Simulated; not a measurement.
# BiEr3, r2SCAN: a self-consistent calculation at fixed positions

Program: an electronic-structure code (development build), plane waves with its own PAW datasets. The cell is a known structure type with other elements put in, at an estimated volume. It was generated, and needn't be a real material.

## Input

Lengths are in Å, energies in eV and positions fractional. Keys for the starting density, mixing and convergence are left out.

```yaml
crystal:
  lattice:
    - [4.755028, 0.0, 0.0]
    - [0.0, 4.755028, 0.0]
    - [0.0, 0.0, 4.755028]
  atoms:
    - { symbol: Bi, position: [0.0, 0.0, 0.0] }
    - { symbol: Er, position: [0.0, 0.5, 0.5] }
    - { symbol: Er, position: [0.5, 0.0, 0.5] }
    - { symbol: Er, position: [0.5, 0.5, 0.0] }
kpoints:
  mp_grid: { grid: [4, 4, 4], shift: [0.5, 0.5, 0.5] }
magnetization:
  spin_polarized: false
scf:
  occupations: { method: fermi_dirac, width: 0.105 }
  lower_state_search: "off"
hamiltonian:
  pseudopotentials: { kind: paw }
  xc: r2scan
basis:
  ecutwfc: 500
```

## Result

- Free energy: -48703.2354 eV per cell, -12175.8088 eV per atom (its zero depends on the PAW datasets)
- Energy extrapolated to zero smearing: -48702.7130 eV per cell
- Valence electrons: 81
- k-points at the start of the run: 4
- Spin: not polarised

Electrons near each atom are the smooth valence density's integral over a sphere (radii in Å: Bi 1.40, Er 1.40). The spheres may overlap, only waves up to 11 Å⁻¹ are summed, and the values aren't ionic charges.

| Atom | Electrons |
|---|---|
| Bi 1 | 13.04 |
| Er 2 | 20.09 |
| Er 3 | 20.09 |
| Er 4 | 20.09 |

Long-wave Fourier components of the smooth valence density, as its integral over the cell times exp(-iG·r), in electrons:

| h k l | d, Å | Re | Im |
|---|---|---|---|
| 0 0 1 | 4.755 | -6.87 | 0.00 |
| 0 1 0 | 4.755 | -6.87 | 0.00 |
| 1 0 0 | 4.755 | -6.87 | 0.00 |
| 0 1 1 | 3.362 | -6.53 | 0.00 |
| 0 1 -1 | 3.362 | -6.53 | 0.00 |
| 1 0 1 | 3.362 | -6.53 | 0.00 |
| 1 0 -1 | 3.362 | -6.53 | 0.00 |
| 1 1 0 | 3.362 | -6.53 | 0.00 |
| 1 -1 0 | 3.362 | -6.53 | 0.00 |
| 1 1 1 | 2.745 | 48.2 | 0.00 |
| 1 1 -1 | 2.745 | 48.2 | 0.00 |
| 1 -1 1 | 2.745 | 48.2 | 0.00 |
| 1 -1 -1 | 2.745 | 48.2 | 0.00 |
| 0 0 2 | 2.377 | 42.6 | 0.00 |

A later search on this cell and these settings reached a state 23 meV per atom lower, so the state above isn't the ground state.
